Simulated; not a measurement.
# Te2In2Ga2, revPBE: a self-consistent calculation at fixed positions

Program: an electronic-structure code (development build), plane waves with its own PAW datasets. The cell is a known structure type with other elements put in, at an estimated volume. It was generated, and needn't be a real material.

## Input

Lengths are in Å, energies in eV and positions fractional. Keys for the starting density, mixing and convergence are left out.

```yaml
crystal:
  lattice:
    - [4.266111, 0.0, 0.0]
    - [0.0, 4.266111, 0.0]
    - [0.0, 0.0, 7.976097]
  atoms:
    - { symbol: Te, position: [0.0, 0.5, 0.635] }
    - { symbol: Te, position: [0.5, 0.0, 0.365] }
    - { symbol: In, position: [0.0, 0.5, 0.17] }
    - { symbol: In, position: [0.5, 0.0, 0.83] }
    - { symbol: Ga, position: [0.0, 0.0, 0.0] }
    - { symbol: Ga, position: [0.5, 0.5, 0.0] }
kpoints:
  mp_grid: { grid: [4, 4, 3], shift: [0.5, 0.5, 0.0] }
magnetization:
  spin_polarized: false
scf:
  occupations: { method: fermi_dirac }
  lower_state_search: "off"
hamiltonian:
  pseudopotentials: { kind: paw }
  xc: revpbe
basis:
  ecutwfc: 420
```

## Result

- Free energy: -32751.1729 eV per cell, -5458.5288 eV per atom (its zero depends on the PAW datasets)
- Energy extrapolated to zero smearing: -32751.1371 eV per cell
- Valence electrons: 84
- k-points at the start of the run: 6
- Spin: not polarised

Electrons near each atom are the smooth valence density's integral over a sphere (radii in Å: Te 1.40, In 1.40, Ga 1.40). The spheres may overlap, only waves up to 11 Å⁻¹ are summed, and the values aren't ionic charges.

| Atom | Electrons |
|---|---|
| Te 1 | 13.95 |
| Te 2 | 13.95 |
| In 3 | 11.69 |
| In 4 | 11.69 |
| Ga 5 | 12.28 |
| Ga 6 | 12.28 |

Long-wave Fourier components of the smooth valence density, as its integral over the cell times exp(-iG·r), in electrons:

| h k l | d, Å | Re | Im |
|---|---|---|---|
| 0 0 1 | 7.976 | 16.4 | 0.00 |
| 0 0 2 | 3.988 | 7.92 | 0.00 |
| 0 1 1 | 3.762 | 0.00 | -1.08 |
| 0 1 -1 | 3.762 | 0.00 | 1.08 |
| 1 0 1 | 3.762 | 0.00 | 1.08 |
| 1 0 -1 | 3.762 | 0.00 | -1.08 |
| 1 1 0 | 3.017 | -15.7 | 0.00 |
| 1 -1 0 | 3.017 | -15.7 | 0.00 |
| 0 1 2 | 2.913 | 0.00 | 30.5 |
| 0 1 -2 | 2.913 | 0.00 | -30.5 |
| 1 0 2 | 2.913 | 0.00 | -30.5 |
| 1 0 -2 | 2.913 | 0.00 | 30.5 |
| 1 1 1 | 2.821 | 22.3 | 0.00 |
| 1 1 -1 | 2.821 | 22.3 | 0.00 |

This state isn't known to be the ground state.
